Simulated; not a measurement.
# Cl, a composed functional: a self-consistent calculation at fixed positions

Program: an electronic-structure code (development build), plane waves with its own PAW datasets. The cell is a known structure type with other elements put in, then strained and with its atoms displaced. It was generated, and needn't be a real material.

## Input

Lengths are in Å, energies in eV and positions fractional. Keys for the starting density, mixing and convergence are left out.

```yaml
crystal:
  lattice:
    - [0.159152, 2.32332, 2.415269]
    - [2.515575, 0.087033, 2.487388]
    - [2.5684, 2.448263, 0.034208]
  atoms:
    - { symbol: Cl, position: [0.008701, 0.019553, 0.976455] }
kpoints:
  mp_grid: { grid: [7, 6, 6], shift: [0.5, 0.0, 0.5] }
magnetization:
  spin_polarized: false
scf:
  occupations: { method: fermi_dirac }
  lower_state_search: "off"
hamiltonian:
  pseudopotentials: { kind: paw }
  xc: { exchange: r2scan, correlation: pbe }
basis:
  ecutwfc: 500
```

## Result

- Free energy: -1082.4913 eV per cell, -1082.4913 eV per atom (its zero depends on the PAW datasets)
- Energy extrapolated to zero smearing: -1082.4466 eV per cell
- Valence electrons: 7
- k-points at the start of the run: 126
- Spin: not polarised

Electrons near each atom are the smooth valence density's integral over a sphere (radii in Å: Cl 1.28). The spheres may overlap, only waves up to 11 Å⁻¹ are summed, and the values aren't ionic charges.

| Atom | Electrons |
|---|---|
| Cl 1 | 5.83 |

Long-wave Fourier components of the smooth valence density, as its integral over the cell times exp(-iG·r), in electrons:

| h k l | d, Å | Re | Im |
|---|---|---|---|
| 1 1 1 | 2.889 | 3.16 | -0.09 |
| 0 0 1 | 2.840 | 3.05 | 0.45 |
| 0 1 0 | 2.752 | 2.93 | -0.36 |
| 1 0 0 | 2.647 | 2.77 | -0.15 |
| 0 1 1 | 2.453 | 2.36 | 0.06 |
| 1 1 0 | 2.432 | 2.27 | -0.41 |
| 1 0 1 | 2.335 | 2.12 | 0.20 |
| 1 1 2 | 1.772 | 0.78 | 0.09 |
| 1 2 1 | 1.767 | 0.78 | -0.12 |
| 0 1 -1 | 1.700 | 0.64 | -0.18 |
| 1 0 -1 | 1.690 | 0.63 | -0.13 |
| 2 1 1 | 1.669 | 0.61 | -0.05 |
| 1 -1 0 | 1.621 | 0.55 | 0.04 |
| 1 2 2 | 1.526 | 0.26 | 0.00 |

This state isn't known to be the ground state.
